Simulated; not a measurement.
# NCu2, B3LYP: a self-consistent calculation at fixed positions

Program: an electronic-structure code (development build), plane waves with its own PAW datasets. The cell is a known structure type with other elements put in, at an estimated volume. It was generated, and needn't be a real material.

## Input

Lengths are in Å, energies in eV and positions fractional. Keys for the starting density, mixing and convergence are left out.

```yaml
crystal:
  lattice:
    - [1.83060917, 3.1707074, 0.0]
    - [-1.83060917, 3.1707074, 0.0]
    - [0.0, 0.0, 3.21799663]
  atoms:
    - { symbol: "N", position: [0.0, 0.0, 0.0] }
    - { symbol: Cu, position: [0.3333, 0.3334, 0.5], spin: 1.0 }
    - { symbol: Cu, position: [0.6666, 0.6667, 0.5], spin: -1.0 }
kpoints:
  mp_grid: { grid: [6, 6, 6], shift: [0, 0, 0] }
magnetization:
  spin_polarized: true
scf:
  occupations: { method: fermi_dirac }
hamiltonian:
  pseudopotentials: { kind: paw }
  xc: b3lyp
basis:
  ecutwfc: 420
```

## Result

- Free energy: -13644.0059 eV per cell, -4548.0020 eV per atom (its zero depends on the PAW datasets)
- Energy extrapolated to zero smearing: -13643.9985 eV per cell
- Valence electrons: 43
- k-points at the start of the run: 80
- Spin: collinear
- Total spin moment of the cell: about -1.1 μB

Electrons near each atom are the smooth valence density's integral over a sphere (radii in Å: N 1.02, Cu 1.40). The spheres may overlap, only waves up to 11 Å⁻¹ are summed, and the values aren't ionic charges. The spin moments are the program's own, from other spheres that don't overlap.

| Atom | Electrons | Spin moment, μB |
|---|---|---|
| N 1 | 4.33 | -1.07 |
| Cu 2 | 18.86 | -0.07 |
| Cu 3 | 18.86 | -0.07 |

Long-wave Fourier components of the smooth valence density, as its integral over the cell times exp(-iG·r), in electrons:

| h k l | d, Å | Re | Im |
|---|---|---|---|
| 0 0 1 | 3.218 | -26.5 | 0.00 |
| 0 1 0 | 3.171 | -11.5 | 0.00 |
| 1 0 0 | 3.171 | -11.5 | 0.00 |
| 1 1 0 | 3.171 | -11.5 | 0.00 |
| 0 1 1 | 2.259 | 14.9 | 0.00 |
| 0 1 -1 | 2.259 | 14.9 | 0.00 |
| 1 0 1 | 2.259 | 14.9 | 0.00 |
| 1 0 -1 | 2.259 | 14.9 | 0.00 |
| 1 1 1 | 2.259 | 14.9 | 0.00 |
| 1 1 -1 | 2.259 | 14.9 | 0.00 |
| 1 -1 0 | 1.831 | 22.9 | 0.01 |
| 1 2 0 | 1.831 | 22.9 | -0.01 |
| 2 1 0 | 1.831 | 22.9 | 0.01 |
| 0 0 2 | 1.609 | 20.1 | 0.00 |

This state isn't known to be the ground state.
